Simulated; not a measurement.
# BGeO4Li, a composed functional: a self-consistent calculation at fixed positions

Program: an electronic-structure code (development build), plane waves with its own PAW datasets. The cell matches entry 1511172 of the Crystallography Open Database, at 0.985 times its volume per atom.

## Input

Lengths are in Å, energies in eV and positions fractional. Keys for the starting density, mixing and convergence are left out.

```yaml
crystal:
  lattice:
    - [0.0, 3.16661499, 3.42531724]
    - [3.16960002, 0.0, 3.42531724]
    - [3.16960002, 3.16661499, 0.0]
  atoms:
    - { symbol: B, position: [0.746, 0.746, 0.254] }
    - { symbol: Ge, position: [0.25, 0.25, 0.75] }
    - { symbol: O, position: [0.899, 0.385, 0.101] }
    - { symbol: O, position: [0.385, 0.899, 0.615] }
    - { symbol: O, position: [0.637, 0.143, 0.857] }
    - { symbol: O, position: [0.143, 0.637, 0.363] }
    - { symbol: Li, position: [0.992, 0.992, 0.008] }
kpoints:
  mp_grid: { grid: [5, 5, 5], shift: [0.5, 0.5, 0.0] }
magnetization:
  spin_polarized: false
scf:
  occupations: { method: fermi_dirac }
  lower_state_search: "off"
hamiltonian:
  pseudopotentials: { kind: paw }
  xc: { exchange: { rpbe: 0.89, slater: 0.11 }, correlation: pbe }
basis:
  ecutwfc: 420
```

## Result

- Free energy: -6908.7937 eV per cell, -986.9705 eV per atom (its zero depends on the PAW datasets)
- Energy extrapolated to zero smearing: -6908.7937 eV per cell
- Valence electrons: 44
- k-points at the start of the run: 27
- Spin: not polarised

Electrons near each atom are the smooth valence density's integral over a sphere (radii in Å: B 1.15, Ge 1.40, O 0.95, Li 1.40). The spheres may overlap, only waves up to 11 Å⁻¹ are summed, and the values aren't ionic charges.

| Atom | Electrons |
|---|---|
| B 1 | 2.43 |
| Ge 2 | 14.97 |
| O 3 | 5.77 |
| O 4 | 5.77 |
| O 5 | 5.65 |
| O 6 | 5.65 |
| Li 7 | 6.33 |

Long-wave Fourier components of the smooth valence density, as the integral over the cell of the density times exp(-iG·r), in electrons:

| h k l | d, Å | Re | Im |
|---|---|---|---|
| 0 0 1 | 3.750 | 2.29 | 9.42 |
| 0 1 0 | 3.750 | 2.29 | -9.42 |
| 1 0 0 | 3.750 | 2.29 | -9.42 |
| 1 1 1 | 3.750 | 2.29 | -9.42 |
| 1 1 0 | 3.425 | -9.64 | 0.26 |
| 0 1 1 | 3.170 | 12.5 | 0.00 |
| 1 0 1 | 3.167 | 12.5 | 0.00 |
| 1 0 -1 | 2.326 | -4.31 | 14.4 |
| 1 2 1 | 2.326 | -4.31 | 14.4 |
| 0 1 -1 | 2.325 | -10.1 | -14.1 |
| 2 1 1 | 2.325 | -10.1 | -14.1 |
| 1 1 2 | 2.240 | -3.73 | 0.00 |
| 1 -1 0 | 2.240 | -3.73 | 0.00 |
| 1 1 -1 | 2.034 | 1.23 | 7.07 |

This state isn't known to be the ground state.
